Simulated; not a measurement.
# V2Zn6, a composed functional: a self-consistent calculation at fixed positions

Program: an electronic-structure code (development build), plane waves with its own PAW datasets. The cell is strained, with displaced atoms. It was generated, and needn't be a real material.

## Input

Lengths are in Å, energies in eV and positions fractional. Keys for the starting density, mixing and convergence are left out.

```yaml
crystal:
  lattice:
    - [7.769463, 0.033841, -0.04142]
    - [0.016921, 3.886254, 0.012066]
    - [-0.02071, 0.012066, 3.877755]
  atoms:
    - { symbol: V, position: [0.993172, 0.067105, 0.010156] }
    - { symbol: V, position: [0.47898, 0.931476, 0.043868] }
    - { symbol: Zn, position: [0.973287, 0.552536, 0.571789] }
    - { symbol: Zn, position: [0.454162, 0.607033, 0.525957] }
    - { symbol: Zn, position: [0.268009, 0.035327, 0.517121] }
    - { symbol: Zn, position: [0.766392, 0.924034, 0.460181] }
    - { symbol: Zn, position: [0.232749, 0.505945, 0.969437] }
    - { symbol: Zn, position: [0.760914, 0.559145, 0.022181] }
kpoints:
  mp_grid: { grid: [3, 5, 5], shift: [0.0, 0.0, 0.0] }
magnetization:
  spin_polarized: false
scf:
  occupations: { method: fermi_dirac }
  lower_state_search: "off"
hamiltonian:
  pseudopotentials: { kind: paw }
  xc: { exchange: { slater: 0.16, rpbe: 0.84 }, correlation: pbesol }
basis:
  ecutwfc: 420
```

## Result

- Free energy: -25685.5009 eV per cell, -3210.6876 eV per atom (its zero depends on the PAW datasets)
- Energy extrapolated to zero smearing: -25685.4138 eV per cell
- Valence electrons: 98
- k-points at the start of the run: 38
- Spin: not polarised

Electrons near each atom are the smooth valence density's integral over a sphere (radii in Å: V 1.40, Zn 1.40). The spheres may overlap, only waves up to 11 Å⁻¹ are summed, and the values aren't ionic charges.

| Atom | Electrons |
|---|---|
| V 1 | 12.10 |
| V 2 | 12.26 |
| Zn 3 | 11.70 |
| Zn 4 | 11.83 |
| Zn 5 | 11.64 |
| Zn 6 | 11.70 |
| Zn 7 | 11.61 |
| Zn 8 | 11.64 |

Long-wave Fourier components of the smooth valence density, as the integral over the cell of the density times exp(-iG·r), in electrons:

| h k l | d, Å | Re | Im |
|---|---|---|---|
| 1 0 0 | 7.769 | 2.27 | -2.34 |
| 0 1 0 | 3.886 | 0.67 | 15.3 |
| 2 0 0 | 3.885 | -1.18 | 15.1 |
| 0 0 1 | 3.877 | 1.32 | 1.57 |
| 1 1 0 | 3.488 | -10.6 | -9.68 |
| 1 0 -1 | 3.484 | -3.03 | -3.48 |
| 1 -1 0 | 3.463 | 4.03 | 8.87 |
| 1 0 1 | 3.455 | 8.27 | 4.90 |
| 2 1 0 | 2.759 | -2.89 | 2.09 |
| 2 0 -1 | 2.759 | 1.84 | -10.7 |
| 0 1 1 | 2.753 | -2.90 | -14.1 |
| 0 1 -1 | 2.736 | -3.39 | 2.18 |
| 2 -1 0 | 2.735 | 6.92 | -1.07 |
| 2 0 1 | 2.730 | 0.67 | -5.44 |

This state isn't known to be the ground state.
